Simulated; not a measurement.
# Sn2S2Ni3, PBE: a self-consistent calculation at fixed positions

Program: an electronic-structure code (development build), plane waves with its own PAW datasets. The cell is strained, with displaced atoms. It was generated, and needn't be a real material.

## Input

Lengths are in Å, energies in eV and positions fractional. Keys for the starting density, mixing and convergence are left out.

```yaml
crystal:
  lattice:
    - [2.816079, 1.554067, 4.442474]
    - [-2.626888, 1.60887, 4.305317]
    - [0.142056, -3.057461, 4.336073]
  atoms:
    - { symbol: Sn, position: [0.476183, 0.513195, 0.480759] }
    - { symbol: S, position: [0.200906, 0.24598, 0.20003] }
    - { symbol: S, position: [0.78035, 0.773306, 0.800459] }
    - { symbol: Ni, position: [0.494953, 0.495508, 0.996861] }
    - { symbol: Ni, position: [0.956427, 0.55123, 0.473542] }
    - { symbol: Ni, position: [0.506022, 0.975879, 0.467136] }
    - { symbol: Sn, position: [0.971702, 0.995887, 0.019269] }
kpoints:
  mp_grid: { grid: [4, 4, 4], shift: [0.0, 0.5, 0.5] }
magnetization:
  spin_polarized: false
scf:
  occupations: { method: fermi_dirac }
  lower_state_search: "off"
hamiltonian:
  pseudopotentials: { kind: paw }
  xc: pbe
basis:
  ecutwfc: 420
```

## Result

- Free energy: -31373.5013 eV per cell, -4481.9288 eV per atom (its zero depends on the PAW datasets)
- Energy extrapolated to zero smearing: -31373.4390 eV per cell
- Valence electrons: 94
- k-points at the start of the run: 32
- Spin: not polarised

Electrons near each atom are the smooth valence density's integral over a sphere (radii in Å: Sn 1.40, S 1.32, Ni 1.38). The spheres may overlap, only waves up to 11 Å⁻¹ are summed, and the values aren't ionic charges.

| Atom | Electrons |
|---|---|
| Sn 1 | 12.27 |
| S 2 | 5.61 |
| S 3 | 5.56 |
| Ni 4 | 18.17 |
| Ni 5 | 18.28 |
| Ni 6 | 18.00 |
| Sn 7 | 12.33 |

Long-wave Fourier components of the smooth valence density, as its integral over the cell times exp(-iG·r), in electrons:

| h k l | d, Å | Re | Im |
|---|---|---|---|
| 1 0 0 | 4.453 | -14.3 | 4.77 |
| 0 1 0 | 4.401 | -14.3 | 7.99 |
| 1 1 1 | 4.357 | 41.1 | 6.95 |
| 0 0 1 | 4.348 | -12.5 | -8.02 |
| 1 0 1 | 3.900 | -0.77 | -1.86 |
| 1 1 0 | 3.813 | -2.54 | 2.55 |
| 0 1 1 | 3.698 | -1.45 | -8.39 |
| 2 1 1 | 2.741 | 3.59 | 4.45 |
| 1 -1 0 | 2.718 | 8.25 | -1.45 |
| 0 1 -1 | 2.712 | 4.24 | -6.19 |
| 1 0 -1 | 2.664 | 5.16 | -2.07 |
| 1 1 2 | 2.650 | 5.86 | -6.97 |
| 1 2 1 | 2.646 | 3.51 | 8.39 |
| 2 0 1 | 2.361 | -10.8 | -9.73 |

This state isn't known to be the ground state.
